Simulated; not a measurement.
# Tl2Cl2, r2SCAN: a self-consistent calculation at fixed positions

Program: an electronic-structure code (development build), plane waves with its own PAW datasets. The cell is a known structure type with other elements put in, at an estimated volume, with no exact symmetry. It was generated, and needn't be a real material.

## Input

Lengths are in Å, energies in eV and positions fractional. Keys for the starting density, mixing and convergence are left out.

```yaml
crystal:
  lattice:
    - [7.43429424, 0.01564853, 0.01161299]
    - [0.00782476, 3.67749688, 0.03009127]
    - [0.0058065, 0.03009127, 3.69563746]
  atoms:
    - { symbol: Tl, position: [0.999604, 0.96823, 0.980959] }
    - { symbol: Tl, position: [0.488662, 0.950889, 0.957532] }
    - { symbol: Cl, position: [0.232133, 0.463999, 0.538034] }
    - { symbol: Cl, position: [0.784297, 0.517559, 0.50368] }
kpoints:
  mp_grid: { grid: [3, 5, 5], shift: [0.5, 0.0, 0.5] }
magnetization:
  spin_polarized: false
scf:
  occupations: { method: gaussian, width: 0.0125 }
  lower_state_search: "off"
hamiltonian:
  pseudopotentials: { kind: paw }
  xc: r2scan
basis:
  ecutwfc: 500
```

## Result

- Free energy: -25088.5001 eV per cell, -6272.1250 eV per atom (its zero depends on the PAW datasets)
- Energy extrapolated to zero smearing: -25088.5001 eV per cell
- Valence electrons: 40
- k-points at the start of the run: 38
- Spin: not polarised

Electrons near each atom are the smooth valence density's integral over a sphere (radii in Å: Tl 1.40, Cl 1.28). The spheres may overlap, only waves up to 11 Å⁻¹ are summed, and the values aren't ionic charges.

| Atom | Electrons |
|---|---|
| Tl 1 | 11.21 |
| Tl 2 | 11.14 |
| Cl 3 | 6.23 |
| Cl 4 | 6.22 |

Long-wave Fourier components of the smooth valence density, as the integral over the cell of the density times exp(-iG·r), in electrons:

| h k l | d, Å | Re | Im |
|---|---|---|---|
| 1 0 0 | 7.434 | 2.14 | -0.88 |
| 2 0 0 | 3.717 | 8.09 | 2.10 |
| 0 0 1 | 3.695 | 7.44 | 4.33 |
| 0 1 0 | 3.677 | 7.22 | 3.64 |
| 1 0 1 | 3.313 | -0.02 | -1.53 |
| 1 0 -1 | 3.305 | -2.02 | 0.41 |
| 1 1 0 | 3.301 | -2.19 | -1.31 |
| 1 -1 0 | 3.291 | 0.15 | 0.28 |
| 0 1 1 | 2.628 | 16.3 | 4.64 |
| 2 0 1 | 2.625 | 16.7 | 1.76 |
| 2 1 0 | 2.620 | 16.1 | 3.53 |
| 2 0 -1 | 2.617 | 16.9 | -1.26 |
| 2 -1 0 | 2.609 | 17.1 | -3.01 |
| 0 1 -1 | 2.586 | 16.8 | 1.72 |

This state isn't known to be the ground state.
